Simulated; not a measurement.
# In2P2O6H2, r2SCAN: a self-consistent calculation at fixed positions

Program: an electronic-structure code (development build), plane waves with its own PAW datasets. The cell is a known structure type with other elements put in, at an estimated volume. It was generated, and needn't be a real material.

## Input

Lengths are in Å, energies in eV and positions fractional. Keys for the starting density, mixing and convergence are left out.

```yaml
crystal:
  lattice:
    - [4.689223, 0.0, 4.033289]
    - [3.552984, -6.199808, 0.0]
    - [2.416744, 0.0, -4.033289]
  atoms:
    - { symbol: In, position: [0.75608, 0.27076, 0.82781] }
    - { symbol: In, position: [0.02684, 0.72924, 0.59857] }
    - { symbol: P, position: [0.36444, 0.27832, 0.25664] }
    - { symbol: P, position: [0.64276, 0.72168, 0.03496] }
    - { symbol: O, position: [0.5957, 0.1586, 0.1785] }
    - { symbol: O, position: [0.7543, 0.8414, 0.8371] }
    - { symbol: O, position: [0.1453, 0.4368, 0.9722] }
    - { symbol: O, position: [0.5821, 0.5632, 0.909] }
    - { symbol: O, position: [0.4087, 0.3864, 0.4878] }
    - { symbol: O, position: [0.7951, 0.6136, 0.3742] }
    - { symbol: H, position: [0.266069, 0.142695, 0.379475] }
    - { symbol: H, position: [0.408764, 0.857305, 0.02217] }
kpoints:
  mp_grid: { grid: [4, 3, 4], shift: [0.0, 0.5, 0.0] }
magnetization:
  spin_polarized: false
scf:
  occupations: { method: fermi_dirac, width: 0.0481 }
  lower_state_search: "off"
hamiltonian:
  pseudopotentials: { kind: paw }
  xc: r2scan
basis:
  ecutwfc: 500
```

## Result

- Free energy: -16187.4085 eV per cell, -1348.9507 eV per atom (its zero depends on the PAW datasets)
- Energy extrapolated to zero smearing: -16187.4007 eV per cell
- Valence electrons: 74
- k-points at the start of the run: 26
- Spin: not polarised

Electrons near each atom are the smooth valence density's integral over a sphere (radii in Å: In 1.40, P 1.39, O 0.95, H 0.66). The spheres may overlap, only waves up to 11 Å⁻¹ are summed, and the values aren't ionic charges.

| Atom | Electrons |
|---|---|
| In 1 | 11.28 |
| In 2 | 11.28 |
| P 3 | 8.78 |
| P 4 | 8.78 |
| O 5 | 5.92 |
| O 6 | 5.92 |
| O 7 | 5.91 |
| O 8 | 5.91 |
| O 9 | 5.91 |
| O 10 | 5.91 |
| H 11 | 0.80 |
| H 12 | 0.80 |

Long-wave Fourier components of the smooth valence density, as its integral over the cell times exp(-iG·r), in electrons:

| h k l | d, Å | Re | Im |
|---|---|---|---|
| 0 1 0 | 6.200 | -15.9 | 0.00 |
| 1 0 0 | 5.470 | -3.46 | 16.9 |
| 1 1 0 | 5.470 | -3.46 | 16.9 |
| 0 0 1 | 4.341 | 5.22 | 9.29 |
| 0 1 1 | 4.341 | -5.22 | -9.29 |
| 1 2 0 | 3.421 | 2.71 | -9.18 |
| 1 -1 0 | 3.421 | 2.71 | -9.18 |
| 1 1 -1 | 3.381 | 1.07 | -18.8 |
| 1 -1 -1 | 3.381 | -1.07 | 18.8 |
| 0 2 0 | 3.100 | -14.3 | 0.00 |
| 0 1 -1 | 3.084 | 5.51 | -4.37 |
| 0 2 1 | 3.084 | -5.51 | -4.37 |
| 2 1 0 | 3.048 | 1.75 | 9.00 |
| 1 0 1 | 2.994 | -13.0 | 14.2 |

This state isn't known to be the ground state.
